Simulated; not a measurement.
# SbYbPd, r2SCAN: a self-consistent calculation at fixed positions

Program: an electronic-structure code (development build), plane waves with its own PAW datasets. The cell matches entry 7222617 of the Crystallography Open Database, at 1.047 times its volume per atom.

## Input

Lengths are in Å, energies in eV and positions fractional. Keys for the starting density, mixing and convergence are left out.

```yaml
crystal:
  lattice:
    - [0.0, 3.278152, 3.278152]
    - [3.278152, 0.0, 3.278152]
    - [3.278152, 3.278152, 0.0]
  atoms:
    - { symbol: Sb, position: [0.5, 0.5, 0.5] }
    - { symbol: Yb, position: [0.0, 0.0, 0.0] }
    - { symbol: Pd, position: [0.25, 0.25, 0.25] }
kpoints:
  mp_grid: { grid: [5, 5, 5], shift: [0.0, 0.0, 0.0] }
magnetization:
  spin_polarized: false
scf:
  occupations: { method: fermi_dirac }
  lower_state_search: "off"
hamiltonian:
  pseudopotentials: { kind: paw }
  xc: r2scan
basis:
  ecutwfc: 500
```

## Result

- Free energy: -27293.8928 eV per cell, -9097.9643 eV per atom (its zero depends on the PAW datasets)
- Energy extrapolated to zero smearing: -27293.8040 eV per cell
- Valence electrons: 57
- k-points at the start of the run: 10
- Spin: not polarised

Electrons near each atom are the smooth valence density's integral over a sphere (radii in Å: Sb 1.40, Yb 1.40, Pd 1.40). The spheres may overlap, only waves up to 11 Å⁻¹ are summed, and the values aren't ionic charges.

| Atom | Electrons |
|---|---|
| Sb 1 | 13.18 |
| Yb 2 | 22.05 |
| Pd 3 | 17.47 |

Long-wave Fourier components of the smooth valence density, as its integral over the cell times exp(-iG·r), in electrons:

| h k l | d, Å | Re | Im |
|---|---|---|---|
| 1 1 1 | 3.785 | 7.94 | 13.6 |
| 0 0 1 | 3.785 | 7.94 | -13.6 |
| 0 1 0 | 3.785 | 7.94 | -13.6 |
| 1 0 0 | 3.785 | 7.94 | -13.6 |
| 0 1 1 | 3.278 | 14.3 | 0.00 |
| 1 0 1 | 3.278 | 14.3 | 0.00 |
| 1 1 0 | 3.278 | 14.3 | 0.00 |
| 1 1 2 | 2.318 | 29.6 | 0.00 |
| 1 2 1 | 2.318 | 29.6 | 0.00 |
| 1 -1 0 | 2.318 | 29.6 | 0.00 |
| 2 1 1 | 2.318 | 29.6 | 0.00 |
| 0 1 -1 | 2.318 | 29.6 | 0.00 |
| 1 0 -1 | 2.318 | 29.6 | 0.00 |
| 0 1 2 | 1.977 | 6.03 | 7.19 |

This state isn't known to be the ground state.
